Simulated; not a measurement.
# AuRu, PBE: a self-consistent calculation at fixed positions

Program: an electronic-structure code (development build), plane waves with its own PAW datasets. The cell is a known structure type with other elements put in, then strained and with its atoms displaced. It was generated, and needn't be a real material.

## Input

Lengths are in Å, energies in eV and positions fractional. Keys for the starting density, mixing and convergence are left out.

```yaml
crystal:
  lattice:
    - [3.092032, -0.017763, 0.01724]
    - [-0.017763, 3.097574, 0.015527]
    - [0.01724, 0.015527, 3.133084]
  atoms:
    - { symbol: Au, position: [0.954238, 0.938801, 0.003101] }
    - { symbol: Ru, position: [0.522284, 0.442151, 0.550881] }
kpoints:
  mp_grid: { grid: [6, 6, 6], shift: [0.0, 0.0, 0.5] }
magnetization:
  spin_polarized: false
scf:
  occupations: { method: fermi_dirac }
  lower_state_search: "off"
hamiltonian:
  pseudopotentials: { kind: paw }
  xc: pbe
basis:
  ecutwfc: 420
```

## Result

- Free energy: -19026.3908 eV per cell, -9513.1954 eV per atom (its zero depends on the PAW datasets)
- Energy extrapolated to zero smearing: -19026.3486 eV per cell
- Valence electrons: 35
- k-points at the start of the run: 108
- Spin: not polarised

Electrons near each atom are the smooth valence density's integral over a sphere (radii in Å: Au 1.40, Ru 1.40). The spheres may overlap, only waves up to 11 Å⁻¹ are summed, and the values aren't ionic charges.

| Atom | Electrons |
|---|---|
| Au 1 | 18.21 |
| Ru 2 | 15.22 |

Long-wave Fourier components of the smooth valence density, as its integral over the cell times exp(-iG·r), in electrons:

| h k l | d, Å | Re | Im |
|---|---|---|---|
| 0 0 1 | 3.133 | 2.62 | 2.92 |
| 0 1 0 | 3.097 | 1.86 | 0.98 |
| 1 0 0 | 3.092 | 1.69 | 4.80 |
| 0 1 1 | 2.214 | 14.4 | 3.23 |
| 1 0 1 | 2.213 | 14.0 | -0.81 |
| 1 -1 0 | 2.201 | 14.0 | -4.01 |
| 0 1 -1 | 2.192 | 12.6 | 7.38 |
| 1 0 -1 | 2.188 | 14.2 | 3.63 |
| 1 1 0 | 2.176 | 12.7 | 6.45 |
| 1 -1 1 | 1.802 | 2.51 | 2.82 |
| 1 -1 -1 | 1.800 | 1.07 | 0.42 |
| 1 1 1 | 1.800 | -0.15 | 3.96 |
| 1 1 -1 | 1.775 | 0.36 | 1.19 |
| 0 0 2 | 1.566 | 7.06 | -2.26 |

This state isn't known to be the ground state.
